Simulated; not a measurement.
# C4B4Nd2, a composed functional: a self-consistent calculation at fixed positions

Program: an electronic-structure code (development build), plane waves with its own PAW datasets. The cell is a slab in vacuum. It was generated, and needn't be a real material.

## Input

Lengths are in Å, energies in eV and positions fractional. Keys for the starting density, mixing and convergence are left out.

```yaml
crystal:
  lattice:
    - [3.743377, 0.0, 0.0]
    - [-0.283111, -5.115404, 0.0]
    - [0.0, 0.0, 21.67566874]
  atoms:
    - { symbol: C, position: [0.554903, 0.609899, 0.55809621] }
    - { symbol: C, position: [0.571079, 0.108095, 0.60442655] }
    - { symbol: C, position: [0.53117, 0.321896, 0.47689853] }
    - { symbol: C, position: [0.519937, 0.827889, 0.43168943] }
    - { symbol: B, position: [0.565439, 0.799906, 0.60785524] }
    - { symbol: B, position: [0.554185, 0.323733, 0.55267645] }
    - { symbol: B, position: [0.506739, 0.127659, 0.42674382] }
    - { symbol: B, position: [0.533045, 0.614389, 0.48172687] }
    - { symbol: Nd, position: [0.03704, 0.965393, 0.51804027] }
    - { symbol: Nd, position: [0.007058, 0.496733, 0.39214476] }
kpoints:
  mp_grid: { grid: [5, 4, 1], shift: [0.5, 0.0, 0.0] }
magnetization:
  spin_polarized: false
scf:
  occupations: { method: fermi_dirac }
  lower_state_search: "off"
hamiltonian:
  pseudopotentials: { kind: paw }
  xc:
    exchange: { pbe: { weight: 1.0, kappa: 0.6, mu: 0.1742 } }
    correlation: lda
efield:
  axis: 3
  dipole_correction: true
basis:
  ecutwfc: 420
```

## Result

- Free energy: -16330.5222 eV per cell, -1633.0522 eV per atom (its zero depends on the PAW datasets)
- Energy extrapolated to zero smearing: -16330.0207 eV per cell
- Valence electrons: 56
- k-points at the start of the run: 11
- Spin: not polarised

Electrons near each atom are the smooth valence density's integral over a sphere (radii in Å: C 1.06, B 1.15, Nd 1.40). The spheres may overlap, only waves up to 11 Å⁻¹ are summed, and the values aren't ionic charges.

| Atom | Electrons |
|---|---|
| C 1 | 4.42 |
| C 2 | 3.85 |
| C 3 | 4.43 |
| C 4 | 4.09 |
| B 5 | 3.31 |
| B 6 | 3.79 |
| B 7 | 3.57 |
| B 8 | 3.90 |
| Nd 9 | 11.65 |
| Nd 10 | 11.59 |

Long-wave Fourier components of the smooth valence density, as its integral over the cell times exp(-iG·r), in electrons:

| h k l | d, Å | Re | Im |
|---|---|---|---|
| 0 0 1 | 21.676 | -49.4 | -4.22 |
| 0 0 2 | 10.838 | 32.9 | 5.94 |
| 0 0 3 | 7.225 | -13.8 | -4.28 |
| 0 0 4 | 5.419 | -0.53 | 0.27 |
| 0 1 0 | 5.115 | -0.37 | 1.84 |
| 0 1 1 | 4.979 | -1.21 | 5.45 |
| 0 1 -1 | 4.979 | -0.75 | -9.02 |
| 0 1 2 | 4.626 | 4.63 | -9.23 |
| 0 1 -2 | 4.626 | 3.87 | 12.4 |
| 0 0 5 | 4.335 | 6.54 | 4.05 |
| 0 1 3 | 4.175 | -8.05 | 8.11 |
| 0 1 -3 | 4.175 | -7.07 | -10.6 |
| 1 0 0 | 3.738 | -1.87 | 2.65 |
| 0 1 4 | 3.720 | 9.78 | -3.56 |

This state isn't known to be the ground state.
